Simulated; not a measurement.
# Rh8Sr4Ge2, LDA: a self-consistent calculation at fixed positions

Program: an electronic-structure code (development build), plane waves with its own PAW datasets. The cell is a known structure type with other elements put in, then strained and with its atoms displaced. It was generated, and needn't be a real material.

## Input

Lengths are in Å, energies in eV and positions fractional. Keys for the starting density, mixing and convergence are left out.

```yaml
crystal:
  lattice:
    - [-9.382176, -0.149079, 0.299052]
    - [-0.18417, -4.558795, 3.12188]
    - [-0.031337, 4.816079, 3.487898]
  atoms:
    - { symbol: Rh, position: [0.431323, 0.154798, 0.565554] }
    - { symbol: Rh, position: [0.566467, 0.575227, 0.14108] }
    - { symbol: Rh, position: [0.066936, 0.135108, 0.569683] }
    - { symbol: Rh, position: [0.943924, 0.568732, 0.133511] }
    - { symbol: Sr, position: [0.751045, 0.363687, 0.751349] }
    - { symbol: Sr, position: [0.257105, 0.740306, 0.362812] }
    - { symbol: Rh, position: [0.762996, 0.82587, 0.700174] }
    - { symbol: Rh, position: [0.257933, 0.692883, 0.832496] }
    - { symbol: Ge, position: [0.744822, 0.769073, 0.323738] }
    - { symbol: Ge, position: [0.240878, 0.293278, 0.760822] }
    - { symbol: Rh, position: [0.756066, 0.121757, 0.263198] }
    - { symbol: Rh, position: [0.251457, 0.259784, 0.102641] }
    - { symbol: Sr, position: [0.994653, 0.999007, 0.998312] }
    - { symbol: Sr, position: [0.509041, 0.988172, 0.006016] }
kpoints:
  mp_grid: { grid: [2, 4, 3], shift: [0.0, 0.0, 0.0] }
magnetization:
  spin_polarized: false
scf:
  occupations: { method: fermi_dirac, width: 0.1109 }
  lower_state_search: "off"
hamiltonian:
  pseudopotentials: { kind: paw }
  xc: lda
basis:
  ecutwfc: 420
```

## Result

- Free energy: -72429.3348 eV per cell, -5173.5239 eV per atom (its zero depends on the PAW datasets)
- Energy extrapolated to zero smearing: -72429.1938 eV per cell
- Valence electrons: 204
- k-points at the start of the run: 14
- Spin: not polarised

Electrons near each atom are the smooth valence density's integral over a sphere (radii in Å: Rh 1.40, Sr 1.40, Ge 1.40). The spheres may overlap, only waves up to 11 Å⁻¹ are summed, and the values aren't ionic charges.

| Atom | Electrons |
|---|---|
| Rh 1 | 16.34 |
| Rh 2 | 16.38 |
| Rh 3 | 16.42 |
| Rh 4 | 16.25 |
| Sr 5 | 8.32 |
| Sr 6 | 8.33 |
| Rh 7 | 16.43 |
| Rh 8 | 16.40 |
| Ge 9 | 14.47 |
| Ge 10 | 15.00 |
| Rh 11 | 16.46 |
| Rh 12 | 16.50 |
| Sr 13 | 8.36 |
| Sr 14 | 8.33 |

Long-wave Fourier components of the smooth valence density, as its integral over the cell times exp(-iG·r), in electrons:

| h k l | d, Å | Re | Im |
|---|---|---|---|
| 1 0 0 | 9.363 | 1.45 | -0.44 |
| 0 0 1 | 5.596 | 11.4 | -4.02 |
| 0 1 0 | 5.192 | 10.4 | -5.42 |
| 1 0 1 | 4.879 | 27.8 | -4.87 |
| 1 0 -1 | 4.732 | -26.9 | -9.17 |
| 1 1 0 | 4.687 | -26.5 | 5.65 |
| 2 0 0 | 4.681 | -40.7 | 2.16 |
| 0 1 -1 | 4.675 | -34.0 | 0.71 |
| 1 -1 0 | 4.408 | 29.5 | 7.82 |
| 1 1 -1 | 4.244 | 4.10 | 0.48 |
| 1 -1 1 | 4.123 | -5.51 | 5.82 |
| 2 0 1 | 3.654 | 2.54 | -12.9 |
| 2 1 0 | 3.609 | 0.23 | -6.62 |
| 2 0 -1 | 3.531 | 6.29 | 10.7 |

This state isn't known to be the ground state.
